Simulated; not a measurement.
# Zn16Ca8Sb16, PBEsol: a self-consistent calculation at fixed positions

Program: an electronic-structure code (development build), plane waves with its own PAW datasets. The cell is a slab in vacuum. It was generated, and needn't be a real material.

## Input

Lengths are in Å, energies in eV and positions fractional. Keys for the starting density, mixing and convergence are left out.

```yaml
crystal:
  lattice:
    - [7.637909, 0.0, 0.0]
    - [0.002858, 7.866599, 0.0]
    - [0.0, 0.0, 33.34934616]
  atoms:
    - { symbol: Zn, position: [0.619823, 0.589643, 0.25536035] }
    - { symbol: Zn, position: [0.62668, 0.066934, 0.32719869] }
    - { symbol: Zn, position: [0.637419, 0.592887, 0.39372472] }
    - { symbol: Zn, position: [0.633163, 0.084672, 0.46118731] }
    - { symbol: Zn, position: [0.617956, 0.590242, 0.53282012] }
    - { symbol: Zn, position: [0.650557, 0.077342, 0.59884401] }
    - { symbol: Zn, position: [0.601623, 0.597662, 0.66427711] }
    - { symbol: Zn, position: [0.659733, 0.094111, 0.731377] }
    - { symbol: Zn, position: [0.381985, 0.916053, 0.25870604] }
    - { symbol: Zn, position: [0.407902, 0.42068, 0.31782336] }
    - { symbol: Zn, position: [0.34199, 0.900242, 0.39240208] }
    - { symbol: Zn, position: [0.361033, 0.401297, 0.46650123] }
    - { symbol: Zn, position: [0.35269, 0.936602, 0.52983874] }
    - { symbol: Zn, position: [0.394516, 0.410597, 0.60168514] }
    - { symbol: Zn, position: [0.401374, 0.892974, 0.67348721] }
    - { symbol: Zn, position: [0.375633, 0.382338, 0.73626778] }
    - { symbol: Ca, position: [0.990059, 0.263978, 0.25533456] }
    - { symbol: Ca, position: [0.988439, 0.734257, 0.33147127] }
    - { symbol: Ca, position: [0.016349, 0.260598, 0.39928689] }
    - { symbol: Ca, position: [0.018187, 0.745402, 0.45557436] }
    - { symbol: Ca, position: [0.014996, 0.24392, 0.53208828] }
    - { symbol: Ca, position: [0.992998, 0.742664, 0.59893428] }
    - { symbol: Ca, position: [0.980574, 0.277032, 0.66871975] }
    - { symbol: Ca, position: [0.006493, 0.750553, 0.74413913] }
    - { symbol: Sb, position: [0.234333, 0.586626, 0.25487756] }
    - { symbol: Sb, position: [0.254959, 0.082351, 0.33714467] }
    - { symbol: Sb, position: [0.253447, 0.583763, 0.39792637] }
    - { symbol: Sb, position: [0.237223, 0.088114, 0.46788432] }
    - { symbol: Sb, position: [0.260152, 0.579457, 0.53280803] }
    - { symbol: Sb, position: [0.265513, 0.097217, 0.59122736] }
    - { symbol: Sb, position: [0.270515, 0.583144, 0.66800564] }
    - { symbol: Sb, position: [0.258241, 0.091519, 0.74512244] }
    - { symbol: Sb, position: [0.741174, 0.908395, 0.26518463] }
    - { symbol: Sb, position: [0.735165, 0.386256, 0.33317917] }
    - { symbol: Sb, position: [0.727385, 0.938883, 0.39583804] }
    - { symbol: Sb, position: [0.735337, 0.431992, 0.46751759] }
    - { symbol: Sb, position: [0.754191, 0.925618, 0.52153458] }
    - { symbol: Sb, position: [0.727415, 0.41229, 0.5935857] }
    - { symbol: Sb, position: [0.718204, 0.942495, 0.66495978] }
    - { symbol: Sb, position: [0.751022, 0.423293, 0.73496207] }
kpoints:
  mp_grid: { grid: [3, 3, 1], shift: [0.5, 0.0, 0.0] }
magnetization:
  spin_polarized: false
scf:
  occupations: { method: gaussian, width: 0.0122 }
  lower_state_search: "off"
hamiltonian:
  pseudopotentials: { kind: paw }
  xc: pbesol
efield:
  axis: 3
  dipole_correction: true
  amplitude: -0.242
basis:
  ecutwfc: 420
```

## Result

- Free energy: -169380.4654 eV per cell, -4234.5116 eV per atom (its zero depends on the PAW datasets)
- Energy extrapolated to zero smearing: -169380.4647 eV per cell
- Valence electrons: 512
- k-points at the start of the run: 5
- Spin: not polarised

Electrons near each atom are the smooth valence density's integral over a sphere (radii in Å: Zn 1.40, Ca 1.40, Sb 1.40). The spheres may overlap, only waves up to 11 Å⁻¹ are summed, and the values aren't ionic charges.

| Atom | Electrons |
|---|---|
| Zn 1 | 10.94 |
| Zn 2 | 11.29 |
| Zn 3 | 11.05 |
| Zn 4 | 11.19 |
| Zn 5 | 11.19 |
| Zn 6 | 11.15 |
| Zn 7 | 11.13 |
| Zn 8 | 11.09 |
| Zn 9 | 10.94 |
| Zn 10 | 11.06 |
| Zn 11 | 11.25 |
| Zn 12 | 11.13 |
| Zn 13 | 11.22 |
| Zn 14 | 11.22 |
| Zn 15 | 11.17 |
| Zn 16 | 11.09 |
| Ca 17 | 8.28 |
| Ca 18 | 8.36 |
| Ca 19 | 8.42 |
| Ca 20 | 8.41 |
| Ca 21 | 8.45 |
| Ca 22 | 8.32 |
| Ca 23 | 8.35 |
| Ca 24 | 8.26 |
| Sb 25 | 13.06 |
| Sb 26 | 13.20 |
| Sb 27 | 13.24 |
| Sb 28 | 13.29 |
| Sb 29 | 13.18 |
| Sb 30 | 13.23 |
| Sb 31 | 13.24 |
| Sb 32 | 13.10 |
| Sb 33 | 13.18 |
| Sb 34 | 13.24 |
| Sb 35 | 13.23 |
| Sb 36 | 13.15 |
| Sb 37 | 13.17 |
| Sb 38 | 13.27 |
| Sb 39 | 13.33 |
| Sb 40 | 13.12 |

Long-wave Fourier components of the smooth valence density, as its integral over the cell times exp(-iG·r), in electrons:

| h k l | d, Å | Re | Im |
|---|---|---|---|
| 0 0 1 | 33.349 | -298 | -5.33 |
| 0 0 2 | 16.675 | -36.7 | 2.60 |
| 0 0 3 | 11.116 | 83.3 | 0.53 |
| 0 0 4 | 8.337 | 45.8 | 0.62 |
| 0 1 0 | 7.867 | 0.24 | -5.44 |
| 0 1 1 | 7.657 | 20.0 | 3.10 |
| 0 1 -1 | 7.657 | -23.6 | 6.18 |
| 1 0 0 | 7.638 | -66.8 | 2.47 |
| 1 0 1 | 7.445 | 37.8 | -4.43 |
| 1 0 -1 | 7.445 | 38.5 | 1.77 |
| 0 1 2 | 7.115 | 3.96 | 5.14 |
| 0 1 -2 | 7.115 | 1.44 | -11.0 |
| 1 0 2 | 6.944 | 12.9 | 3.54 |
| 1 0 -2 | 6.944 | 8.20 | -13.6 |

This state isn't known to be the ground state.
